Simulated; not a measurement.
# Ga4Ba4P4, PBE: a self-consistent calculation at fixed positions

Program: an electronic-structure code (development build), plane waves with its own PAW datasets. The cell is a known structure type with other elements put in, then strained and with its atoms displaced. It was generated, and needn't be a real material.

## Input

Lengths are in Å, energies in eV and positions fractional. Keys for the starting density, mixing and convergence are left out.

```yaml
crystal:
  lattice:
    - [4.462805, 0.011639, 0.0028]
    - [-2.221323, 3.842094, 0.005103]
    - [0.011482, 0.030789, 18.250734]
  atoms:
    - { symbol: Ga, position: [0.348242, 0.728079, 0.160134] }
    - { symbol: Ga, position: [0.629135, 0.343633, 0.66149] }
    - { symbol: Ga, position: [0.306167, 0.727925, 0.32975] }
    - { symbol: Ga, position: [0.683028, 0.332422, 0.838161] }
    - { symbol: Ba, position: [0.916025, 0.909621, 0.001298] }
    - { symbol: Ba, position: [0.029096, 0.045812, 0.488906] }
    - { symbol: P, position: [0.350307, 0.64153, 0.618363] }
    - { symbol: P, position: [0.631562, 0.303243, 0.125182] }
    - { symbol: P, position: [0.419501, 0.724774, 0.878537] }
    - { symbol: P, position: [0.778635, 0.489907, 0.393877] }
    - { symbol: Ba, position: [0.996763, 0.042031, 0.248067] }
    - { symbol: Ba, position: [0.963222, 0.950241, 0.745655] }
kpoints:
  mp_grid: { grid: [5, 5, 1], shift: [0.5, 0.0, 0.0] }
magnetization:
  spin_polarized: false
scf:
  occupations: { method: fermi_dirac }
  lower_state_search: "off"
hamiltonian:
  pseudopotentials: { kind: paw }
  xc: pbe
basis:
  ecutwfc: 420
```

## Result

- Free energy: -41958.0214 eV per cell, -3496.5018 eV per atom (its zero depends on the PAW datasets)
- Energy extrapolated to zero smearing: -41957.9269 eV per cell
- Valence electrons: 112
- k-points at the start of the run: 13
- Spin: not polarised

Electrons near each atom are the smooth valence density's integral over a sphere (radii in Å: Ga 1.40, Ba 1.40, P 1.39). The spheres may overlap, only waves up to 11 Å⁻¹ are summed, and the values aren't ionic charges.

| Atom | Electrons |
|---|---|
| Ga 1 | 12.13 |
| Ga 2 | 12.06 |
| Ga 3 | 12.07 |
| Ga 4 | 12.01 |
| Ba 5 | 7.40 |
| Ba 6 | 7.42 |
| P 7 | 4.36 |
| P 8 | 4.42 |
| P 9 | 4.41 |
| P 10 | 4.48 |
| Ba 11 | 7.54 |
| Ba 12 | 7.53 |

Long-wave Fourier components of the smooth valence density, as its integral over the cell times exp(-iG·r), in electrons:

| h k l | d, Å | Re | Im |
|---|---|---|---|
| 0 0 1 | 18.251 | 0.09 | -0.83 |
| 0 0 2 | 9.125 | -21.5 | -0.52 |
| 0 0 3 | 6.083 | -0.83 | -0.46 |
| 0 0 4 | 4.563 | -13.7 | 2.19 |
| 1 0 0 | 3.869 | -7.01 | 2.98 |
| 1 -1 0 | 3.852 | -8.74 | -4.84 |
| 0 1 0 | 3.848 | -0.91 | 6.52 |
| 1 0 1 | 3.787 | -28.1 | 0.78 |
| 1 0 -1 | 3.783 | 22.2 | 8.01 |
| 1 -1 -1 | 3.769 | -22.6 | -5.15 |
| 1 -1 1 | 3.768 | 18.1 | 9.03 |
| 0 1 1 | 3.768 | 26.1 | -3.26 |
| 0 1 -1 | 3.763 | -21.8 | 9.26 |
| 0 0 5 | 3.650 | -1.95 | -3.57 |

This state isn't known to be the ground state.
